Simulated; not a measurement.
# BeCu, LDA +U: a self-consistent calculation at fixed positions

Program: an electronic-structure code (development build), plane waves with its own PAW datasets. The cell is a known structure type with other elements put in, at an estimated volume. It was generated, and needn't be a real material.

## Input

Lengths are in Å, energies in eV and positions fractional. Keys for the starting density, mixing and convergence are left out.

```yaml
crystal:
  lattice:
    - [0.0, 2.188249, 2.188249]
    - [2.188249, 0.0, 2.188249]
    - [2.188249, 2.188249, 0.0]
  atoms:
    - { symbol: Be, position: [0.0, 0.0, 0.0] }
    - { symbol: Cu, position: [0.25, 0.25, 0.25] }
kpoints:
  mp_grid: { grid: [7, 7, 7], shift: [0.0, 0.0, 0.0] }
magnetization:
  spin_polarized: false
scf:
  occupations: { method: fermi_dirac }
  lower_state_search: "off"
hamiltonian:
  pseudopotentials: { kind: paw }
  xc: lda
  hubbard:
    projectors: all-electron-ortho-atomic
    sites: [{ species: Cu, l: d, u_eff: 6.2 }]
basis:
  ecutwfc: 420
```

## Result

- Free energy: -6640.6455 eV per cell, -3320.3227 eV per atom (its zero depends on the PAW datasets)
- Energy extrapolated to zero smearing: -6640.6374 eV per cell
- Valence electrons: 21
- k-points at the start of the run: 20
- Spin: not polarised

Electrons near each atom are the smooth valence density's integral over a sphere (radii in Å: Be 1.31, Cu 1.40). The spheres may overlap, only waves up to 11 Å⁻¹ are summed, and the values aren't ionic charges.

| Atom | Electrons |
|---|---|
| Be 1 | 3.39 |
| Cu 2 | 19.11 |

Eigenvalues of the Hubbard occupation matrices (for one spin):

- Cu 2 3d: 0.98 0.98 0.98 0.99 0.99

Long-wave Fourier components of the smooth valence density, as the integral over the cell of the density times exp(-iG·r), in electrons:

| h k l | d, Å | Re | Im |
|---|---|---|---|
| 0 0 1 | 2.527 | 0.32 | -13.3 |
| 0 1 0 | 2.527 | 0.32 | -13.3 |
| 1 0 0 | 2.527 | 0.32 | -13.3 |
| 1 1 1 | 2.527 | 0.32 | 13.3 |
| 0 1 1 | 2.188 | -12.0 | 0.00 |
| 1 0 1 | 2.188 | -12.0 | 0.00 |
| 1 1 0 | 2.188 | -12.0 | 0.00 |
| 0 1 -1 | 1.547 | 8.83 | 0.00 |
| 1 0 -1 | 1.547 | 8.83 | 0.00 |
| 1 1 2 | 1.547 | 8.83 | 0.00 |
| 1 2 1 | 1.547 | 8.83 | 0.00 |
| 1 -1 0 | 1.547 | 8.83 | 0.00 |
| 2 1 1 | 1.547 | 8.83 | 0.00 |
| 0 1 2 | 1.320 | -0.08 | 7.21 |

This state isn't known to be the ground state.
